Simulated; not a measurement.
# Au4Sb6K, r2SCAN with spin-orbit coupling: a self-consistent calculation at fixed positions

Program: an electronic-structure code (development build), plane waves with its own PAW datasets. The cell is a known structure type with other elements put in, then strained and with its atoms displaced. It was generated, and needn't be a real material.

## Input

Lengths are in Å, energies in eV and positions fractional. Keys for the starting density, mixing and convergence are left out.

```yaml
crystal:
  lattice:
    - [8.33987, -0.007147, -0.007232]
    - [-4.176125, 7.24245, -0.025594]
    - [-0.003986, -0.018589, 4.5701]
  atoms:
    - { symbol: Au, position: [0.345033, 0.663422, 0.995403] }
    - { symbol: Au, position: [0.797735, 0.206586, 0.515103] }
    - { symbol: Au, position: [0.415438, 0.210574, 0.500933] }
    - { symbol: Au, position: [0.779731, 0.5871, 0.49488] }
    - { symbol: Sb, position: [0.185347, 0.798303, 0.513174] }
    - { symbol: Sb, position: [0.619467, 0.802982, 0.511277] }
    - { symbol: Sb, position: [0.193461, 0.391254, 0.503775] }
    - { symbol: Sb, position: [0.540586, 0.471504, 0.995084] }
    - { symbol: Sb, position: [0.940131, 0.473828, 0.992193] }
    - { symbol: Sb, position: [0.543751, 0.064851, 0.001815] }
    - { symbol: K, position: [0.988222, 0.997564, 0.996284] }
kpoints:
  mp_grid: { grid: [3, 3, 4], shift: [0.0, 0.0, 0.5] }
magnetization:
  noncollinear: true
  spin_orbit: true
scf:
  occupations: { method: fermi_dirac }
hamiltonian:
  pseudopotentials: { kind: paw_fr }
  xc: r2scan
basis:
  ecutwfc: 500
```

## Result

- Free energy: -93025.4865 eV per cell, -8456.8624 eV per atom (its zero depends on the PAW datasets)
- Energy extrapolated to zero smearing: -93025.4005 eV per cell
- Valence electrons: 175
- k-points at the start of the run: 18
- Spin: spinor wavefunctions, with every site's spin moment under 0.01 μB

Electrons near each atom are the smooth valence density's integral over a sphere (radii in Å: Au 1.40, Sb 1.40, K 1.40). The spheres may overlap, only waves up to 11 Å⁻¹ are summed, and the values aren't ionic charges.

| Atom | Electrons |
|---|---|
| Au 1 | 17.86 |
| Au 2 | 17.84 |
| Au 3 | 17.80 |
| Au 4 | 17.88 |
| Sb 5 | 12.97 |
| Sb 6 | 13.04 |
| Sb 7 | 13.00 |
| Sb 8 | 13.04 |
| Sb 9 | 12.99 |
| Sb 10 | 12.99 |
| K 11 | 7.84 |

Long-wave Fourier components of the smooth valence density, as its integral over the cell times exp(-iG·r), in electrons:

| h k l | d, Å | Re | Im |
|---|---|---|---|
| 0 1 0 | 7.239 | -23.1 | -2.45 |
| 1 -1 0 | 7.232 | -17.6 | -1.29 |
| 1 0 0 | 7.221 | -21.8 | 7.26 |
| 0 0 1 | 4.570 | -23.8 | 4.47 |
| 1 -2 0 | 4.180 | -2.24 | -1.33 |
| 1 1 0 | 4.174 | 0.11 | 0.97 |
| 2 -1 0 | 4.170 | -2.65 | 1.73 |
| 0 1 -1 | 3.878 | -5.95 | 10.7 |
| 1 0 -1 | 3.871 | -7.06 | -9.70 |
| 1 -1 1 | 3.868 | -9.45 | 9.66 |
| 1 -1 -1 | 3.859 | -6.31 | 12.9 |
| 1 0 1 | 3.852 | -7.39 | -9.02 |
| 0 1 1 | 3.850 | -6.00 | 10.8 |
| 0 2 0 | 3.619 | -5.96 | -15.9 |

This state isn't known to be the ground state.
